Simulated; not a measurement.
# I2Li2O4H8, r2SCAN: a self-consistent calculation at fixed positions

Program: an electronic-structure code (development build), plane waves with its own PAW datasets. The cell comes from a database entry, at a slightly scaled volume.

## Input

Lengths are in Å, energies in eV and positions fractional. Keys for the starting density, mixing and convergence are left out.

```yaml
crystal:
  lattice:
    - [5.492872, 0.0, 0.0]
    - [2.690218, 6.343924, 0.0]
    - [1.131991, 3.111318, 6.189844]
  atoms:
    - { symbol: I, position: [0.25309, 0.13252, 0.22338] }
    - { symbol: I, position: [0.74691, 0.86748, 0.77662] }
    - { symbol: Li, position: [0.297, 0.406, 0.48] }
    - { symbol: Li, position: [0.703, 0.594, 0.52] }
    - { symbol: O, position: [0.985, 0.7067, 0.308] }
    - { symbol: O, position: [0.015, 0.2933, 0.692] }
    - { symbol: O, position: [0.606, 0.4825, 0.3072] }
    - { symbol: O, position: [0.394, 0.5175, 0.6928] }
    - { symbol: H, position: [0.979161, 0.710554, 0.167861] }
    - { symbol: H, position: [0.020839, 0.289446, 0.832139] }
    - { symbol: H, position: [0.071801, 0.81468, 0.287168] }
    - { symbol: H, position: [0.928199, 0.18532, 0.712832] }
    - { symbol: H, position: [0.564661, 0.62891, 0.172618] }
    - { symbol: H, position: [0.435339, 0.37109, 0.827382] }
    - { symbol: H, position: [0.72709, 0.363156, 0.263887] }
    - { symbol: H, position: [0.27291, 0.636844, 0.736113] }
kpoints:
  mp_grid: { grid: [4, 3, 3], shift: [0.0, 0.5, 0.0] }
magnetization:
  spin_polarized: false
scf:
  occupations: { method: fermi_dirac }
  lower_state_search: "off"
hamiltonian:
  pseudopotentials: { kind: paw }
  xc: r2scan
basis:
  ecutwfc: 500
```

## Result

- Free energy: -17876.3169 eV per cell, -1117.2698 eV per atom (its zero depends on the PAW datasets)
- Energy extrapolated to zero smearing: -17876.3169 eV per cell
- Valence electrons: 72
- k-points at the start of the run: 19
- Spin: not polarised

Electrons near each atom are the smooth valence density's integral over a sphere (radii in Å: I 1.40, Li 1.40, O 0.95, H 0.66). The spheres may overlap, only waves up to 11 Å⁻¹ are summed, and the values aren't ionic charges.

| Atom | Electrons |
|---|---|
| I 1 | 15.13 |
| I 2 | 15.13 |
| Li 3 | 3.03 |
| Li 4 | 3.03 |
| O 5 | 6.02 |
| O 6 | 6.02 |
| O 7 | 6.02 |
| O 8 | 6.02 |
| H 9 | 1.02 |
| H 10 | 1.02 |
| H 11 | 1.02 |
| H 12 | 1.02 |
| H 13 | 1.02 |
| H 14 | 1.02 |
| H 15 | 1.01 |
| H 16 | 1.01 |

Long-wave Fourier components of the smooth valence density, as its integral over the cell times exp(-iG·r), in electrons:

| h k l | d, Å | Re | Im |
|---|---|---|---|
| 0 0 1 | 6.190 | -7.05 | 0.00 |
| 0 1 0 | 5.668 | -0.42 | 0.00 |
| 0 1 1 | 5.623 | 1.44 | 0.00 |
| 1 0 0 | 5.055 | 1.65 | 0.00 |
| 1 1 0 | 4.712 | -14.4 | 0.00 |
| 1 1 1 | 4.597 | -17.0 | 0.00 |
| 1 0 -1 | 3.970 | 17.0 | 0.00 |
| 1 0 1 | 3.863 | -16.4 | 0.00 |
| 0 1 -1 | 3.475 | 17.0 | 0.00 |
| 0 1 2 | 3.444 | -16.7 | 0.00 |
| 1 2 1 | 3.335 | 0.83 | 0.00 |
| 1 -1 -1 | 3.258 | 30.1 | 0.00 |
| 1 1 -1 | 3.245 | 6.26 | 0.00 |
| 1 -1 0 | 3.236 | 23.9 | 0.00 |

This state isn't known to be the ground state.
